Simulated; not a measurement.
# Nd3N4B2, LDA: a self-consistent calculation at fixed positions

Program: an electronic-structure code (development build), plane waves with its own PAW datasets. The cell is a known structure type with other elements put in, then strained and with its atoms displaced. It was generated, and needn't be a real material.

## Input

Lengths are in Å, energies in eV and positions fractional. Keys for the starting density, mixing and convergence are left out.

```yaml
crystal:
  lattice:
    - [-0.007419, 6.216016, -0.081303]
    - [3.562278, -0.004188, -0.028783]
    - [1.820673, 3.174866, -5.130549]
  atoms:
    - { symbol: Nd, position: [0.293701, 0.79925, 0.409205] }
    - { symbol: Nd, position: [0.696821, 0.19812, 0.609683] }
    - { symbol: "N", position: [0.630961, 0.37065, 0.243071] }
    - { symbol: "N", position: [0.116982, 0.369129, 0.2515] }
    - { symbol: "N", position: [0.374891, 0.631026, 0.767703] }
    - { symbol: "N", position: [0.866826, 0.599612, 0.765876] }
    - { symbol: Nd, position: [0.010179, 0.01131, 0.997879] }
    - { symbol: B, position: [0.651676, 0.502595, 0.985623] }
    - { symbol: B, position: [0.365978, 0.481579, 0.991907] }
kpoints:
  mp_grid: { grid: [4, 5, 4], shift: [0.0, 0.0, 0.5] }
magnetization:
  spin_polarized: false
scf:
  occupations: { method: fermi_dirac, width: 0.1082 }
  lower_state_search: "off"
hamiltonian:
  pseudopotentials: { kind: paw }
  xc: lda
basis:
  ecutwfc: 420
```

## Result

- Free energy: -23235.9287 eV per cell, -2581.7699 eV per atom (its zero depends on the PAW datasets)
- Energy extrapolated to zero smearing: -23235.1671 eV per cell
- Valence electrons: 68
- k-points at the start of the run: 40
- Spin: not polarised

Electrons near each atom are the smooth valence density's integral over a sphere (radii in Å: Nd 1.40, N 1.02, B 1.15). The spheres may overlap, only waves up to 11 Å⁻¹ are summed, and the values aren't ionic charges.

| Atom | Electrons |
|---|---|
| Nd 1 | 11.69 |
| Nd 2 | 11.75 |
| N 3 | 4.97 |
| N 4 | 4.99 |
| N 5 | 5.19 |
| N 6 | 5.24 |
| Nd 7 | 11.61 |
| B 8 | 4.65 |
| B 9 | 4.47 |

Long-wave Fourier components of the smooth valence density, as the integral over the cell of the density times exp(-iG·r), in electrons:

| h k l | d, Å | Re | Im |
|---|---|---|---|
| 1 0 1 | 5.364 | 0.73 | -0.68 |
| 1 0 0 | 5.238 | 1.42 | -0.26 |
| 0 0 1 | 5.074 | -0.87 | 1.41 |
| 0 1 1 | 3.378 | -2.18 | -1.09 |
| 0 1 0 | 3.344 | -1.79 | -1.18 |
| 2 0 1 | 3.107 | 5.86 | -0.60 |
| 1 -1 0 | 3.094 | -5.75 | -0.45 |
| 1 1 1 | 3.087 | -4.45 | -0.47 |
| 1 0 2 | 3.005 | 15.6 | -1.57 |
| 1 0 -1 | 2.938 | 14.6 | 1.10 |
| 2 0 2 | 2.682 | -4.74 | -0.02 |
| 1 1 2 | 2.670 | 16.0 | -0.31 |
| 1 -1 -1 | 2.643 | 15.8 | 0.49 |
| 1 -1 1 | 2.640 | 15.7 | -0.63 |

This state isn't known to be the ground state. Spin polarisation was switched off, and a magnetic state may lie much lower.
